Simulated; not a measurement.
# Ru4B6, r2SCAN: a self-consistent calculation at fixed positions

Program: an electronic-structure code (development build), plane waves with its own PAW datasets. The cell is strained, with displaced atoms. It was generated, and needn't be a real material.

## Input

Lengths are in Å, energies in eV and positions fractional. Keys for the starting density, mixing and convergence are left out.

```yaml
crystal:
  lattice:
    - [1.420222, 2.477145, 0.003337]
    - [-1.412952, 2.472948, 0.022072]
    - [-0.082626, 0.064701, 12.644272]
  atoms:
    - { symbol: Ru, position: [0.326479, 0.319622, 0.147695] }
    - { symbol: Ru, position: [0.614145, 0.711033, 0.634942] }
    - { symbol: Ru, position: [0.384431, 0.269306, 0.353568] }
    - { symbol: Ru, position: [0.676527, 0.680766, 0.863804] }
    - { symbol: B, position: [0.336449, 0.330543, 0.983039] }
    - { symbol: B, position: [0.620959, 0.696237, 0.4678] }
    - { symbol: B, position: [0.349206, 0.298467, 0.531302] }
    - { symbol: B, position: [0.632895, 0.730227, 0.030273] }
    - { symbol: B, position: [0.358569, 0.340137, 0.753171] }
    - { symbol: B, position: [0.641714, 0.671575, 0.24844] }
kpoints:
  mp_grid: { grid: [7, 7, 2], shift: [0.5, 0.0, 0.0] }
magnetization:
  spin_polarized: false
scf:
  occupations: { method: fermi_dirac }
  lower_state_search: "off"
hamiltonian:
  pseudopotentials: { kind: paw }
  xc: r2scan
basis:
  ecutwfc: 500
```

## Result

- Free energy: -24503.6863 eV per cell, -2450.3686 eV per atom (its zero depends on the PAW datasets)
- Energy extrapolated to zero smearing: -24503.6557 eV per cell
- Valence electrons: 82
- k-points at the start of the run: 50
- Spin: not polarised

Electrons near each atom are the smooth valence density's integral over a sphere (radii in Å: Ru 1.40, B 1.15). The spheres may overlap, only waves up to 11 Å⁻¹ are summed, and the values aren't ionic charges.

| Atom | Electrons |
|---|---|
| Ru 1 | 16.09 |
| Ru 2 | 15.99 |
| Ru 3 | 16.03 |
| Ru 4 | 15.83 |
| B 5 | 3.63 |
| B 6 | 3.52 |
| B 7 | 3.63 |
| B 8 | 3.64 |
| B 9 | 3.17 |
| B 10 | 3.61 |

Long-wave Fourier components of the smooth valence density, as its integral over the cell times exp(-iG·r), in electrons:

| h k l | d, Å | Re | Im |
|---|---|---|---|
| 0 0 1 | 12.643 | -0.06 | -1.67 |
| 0 0 2 | 6.322 | -7.09 | -0.29 |
| 0 0 3 | 4.214 | -0.13 | 4.25 |
| 0 0 4 | 3.161 | -29.2 | -0.53 |
| 0 0 5 | 2.529 | 1.24 | 1.22 |
| 1 1 0 | 2.475 | -20.6 | -0.41 |
| 1 0 0 | 2.462 | -22.5 | -0.22 |
| 0 1 0 | 2.455 | -11.4 | -0.04 |
| 1 1 1 | 2.434 | 16.1 | 1.76 |
| 1 1 -1 | 2.424 | -18.4 | -0.46 |
| 1 0 -1 | 2.420 | 19.4 | -0.46 |
| 0 1 1 | 2.418 | -22.4 | -0.38 |
| 1 0 1 | 2.414 | -13.4 | 0.78 |
| 0 1 -1 | 2.403 | 17.7 | 0.73 |

This state isn't known to be the ground state.
